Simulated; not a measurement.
# O5Li5Bi, a composed functional: a self-consistent calculation at fixed positions

Program: an electronic-structure code (development build), plane waves with its own PAW datasets. The cell is a known structure type with other elements put in, at an estimated volume, with no exact symmetry. It was generated, and needn't be a real material.

## Input

Lengths are in Å, energies in eV and positions fractional. Keys for the starting density, mixing and convergence are left out.

```yaml
crystal:
  lattice:
    - [0.00520166, 4.11739372, -0.04339373]
    - [4.78319506, -2.05245011, 0.02053335]
    - [1.90538656, 0.06107471, -5.55078253]
  atoms:
    - { symbol: O, position: [0.506348, 0.987389, 0.928423] }
    - { symbol: O, position: [0.796828, 0.673533, 0.27295] }
    - { symbol: Li, position: [0.271057, 0.552486, 0.343299] }
    - { symbol: Bi, position: [0.013084, 0.999147, 0.983053] }
    - { symbol: Li, position: [0.718618, 0.413039, 0.673789] }
    - { symbol: O, position: [0.17706, 0.337711, 0.635466] }
    - { symbol: Li, position: [0.994739, 0.940538, 0.44144] }
    - { symbol: Li, position: [0.661507, 0.289939, 0.178767] }
    - { symbol: O, position: [0.863128, 0.69202, 0.810398] }
    - { symbol: O, position: [0.109268, 0.258864, 0.147591] }
    - { symbol: Li, position: [0.29552, 0.598195, 0.83067] }
kpoints:
  mp_grid: { grid: [5, 4, 3], shift: [0.0, 0.0, 0.0] }
magnetization:
  spin_polarized: false
scf:
  occupations: { method: fermi_dirac }
  lower_state_search: "off"
hamiltonian:
  pseudopotentials: { kind: paw }
  xc: { exchange: { pbe: 0.36, rpbe: 0.64 }, correlation: lyp }
basis:
  ecutwfc: 420
```

## Result

- Free energy: -16266.1292 eV per cell, -1478.7390 eV per atom (its zero depends on the PAW datasets)
- Energy extrapolated to zero smearing: -16266.1292 eV per cell
- Valence electrons: 60
- k-points at the start of the run: 31
- Spin: not polarised

Electrons near each atom are the smooth valence density's integral over a sphere (radii in Å: O 0.95, Li 1.40, Bi 1.40). The spheres may overlap, only waves up to 11 Å⁻¹ are summed, and the values aren't ionic charges.

| Atom | Electrons |
|---|---|
| O 1 | 5.78 |
| O 2 | 5.82 |
| Li 3 | 3.95 |
| Bi 4 | 13.90 |
| Li 5 | 3.80 |
| O 6 | 5.73 |
| Li 7 | 3.60 |
| Li 8 | 3.19 |
| O 9 | 5.76 |
| O 10 | 5.92 |
| Li 11 | 3.63 |

Long-wave Fourier components of the smooth valence density, as the integral over the cell of the density times exp(-iG·r), in electrons:

| h k l | d, Å | Re | Im |
|---|---|---|---|
| 0 0 1 | 5.549 | 15.3 | 2.48 |
| 0 1 0 | 4.526 | 3.87 | -0.13 |
| 0 1 1 | 4.248 | 13.3 | 1.01 |
| 1 -1 0 | 3.754 | 15.1 | 0.05 |
| 1 0 0 | 3.741 | 15.2 | 0.21 |
| 1 0 1 | 3.349 | 5.49 | -0.35 |
| 1 -1 -1 | 3.291 | 1.60 | 2.17 |
| 0 1 -1 | 3.055 | 14.2 | 0.13 |
| 1 -1 1 | 2.955 | 2.33 | -3.96 |
| 1 0 -1 | 2.902 | 1.16 | 2.49 |
| 0 1 2 | 2.807 | 0.91 | 2.21 |
| 0 0 2 | 2.775 | -2.00 | 2.04 |
| 1 1 1 | 2.489 | -0.55 | -4.20 |
| 1 -2 -1 | 2.472 | 3.12 | 3.30 |

This state isn't known to be the ground state.
